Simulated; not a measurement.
# CB2TbCr2, r2SCAN +U: a self-consistent calculation at fixed positions

Program: an electronic-structure code (development build), plane waves with its own PAW datasets. The cell is a known structure type with other elements put in, at an estimated volume. It was generated, and needn't be a real material.

## Input

Lengths are in Å, energies in eV and positions fractional. Keys for the starting density, mixing and convergence are left out.

```yaml
crystal:
  lattice:
    - [0.0, 3.61978124, 0.0]
    - [3.61978124, 0.0, 0.0]
    - [1.80989062, 1.80989062, -5.33055378]
  atoms:
    - { symbol: C, position: [0.0, 0.0, 0.0] }
    - { symbol: B, position: [0.1425, 0.1425, 0.715] }
    - { symbol: B, position: [0.8575, 0.8575, 0.285] }
    - { symbol: Tb, position: [0.5, 0.5, 0.0], spin: 6.0 }
    - { symbol: Cr, position: [0.75, 0.25, 0.5], spin: 3.0 }
    - { symbol: Cr, position: [0.25, 0.75, 0.5], spin: 3.0 }
kpoints:
  mp_grid: { grid: [5, 5, 4], shift: [0.0, 0.0, 0.5] }
magnetization:
  spin_polarized: true
scf:
  occupations: { method: gaussian, width: 0.0438 }
hamiltonian:
  pseudopotentials: { kind: paw }
  xc: r2scan
  hubbard:
    projectors: all-electron-ortho-atomic
    sites: [{ species: Tb, l: f, u_eff: 6.92 }]
basis:
  ecutwfc: 500
```

## Result

- Free energy: -17287.8109 eV per cell, -2881.3018 eV per atom (its zero depends on the PAW datasets)
- Energy extrapolated to zero smearing: -17287.8096 eV per cell
- Valence electrons: 57
- k-points at the start of the run: 50 (the crystal's symmetry wasn't imposed)
- Spin: collinear
- Total spin moment of the cell: about 6.0 μB

Electrons near each atom are the smooth valence density's integral over a sphere (radii in Å: C 1.06, B 1.15, Tb 1.40, Cr 1.40). The spheres may overlap, only waves up to 11 Å⁻¹ are summed, and the values aren't ionic charges. The spin moments are the program's own, from other spheres that don't overlap.

| Atom | Electrons | Spin moment, μB |
|---|---|---|
| C 1 | 4.17 | -0.02 |
| B 2 | 3.47 | -0.01 |
| B 3 | 3.47 | -0.01 |
| Tb 4 | 16.80 | 6.02 |
| Cr 5 | 13.92 | 2.21 |
| Cr 6 | 13.92 | -2.27 |

Eigenvalues of the Hubbard occupation matrices (spin up; spin down):

- Tb 4 4f: 1.00 1.00 1.00 1.00 1.00 1.00 1.00; 0.00 0.00 0.00 0.01 0.01 0.01 1.00

Long-wave Fourier components of the smooth valence density, as its integral over the cell times exp(-iG·r), in electrons:

| h k l | d, Å | Re | Im |
|---|---|---|---|
| 0 0 1 | 5.331 | -6.31 | 0.00 |
| 0 1 0 | 3.428 | -7.82 | 0.00 |
| 0 1 1 | 3.428 | -7.82 | 0.00 |
| 1 0 0 | 3.428 | -7.82 | 0.00 |
| 1 0 1 | 3.428 | -7.82 | 0.00 |
| 0 0 2 | 2.665 | 27.7 | 0.00 |
| 1 1 1 | 2.560 | -2.42 | 0.00 |
| 1 -1 0 | 2.560 | -2.42 | 0.00 |
| 0 1 2 | 2.536 | -9.85 | 0.00 |
| 0 1 -1 | 2.536 | -9.85 | 0.00 |
| 1 0 2 | 2.536 | -9.85 | 0.00 |
| 1 0 -1 | 2.536 | -9.85 | 0.00 |
| 1 1 0 | 2.307 | 25.5 | 0.00 |
| 1 1 2 | 2.307 | 25.5 | 0.00 |

This state isn't known to be the ground state. An open f shell has many self-consistent states, and a run often ends in a higher one.
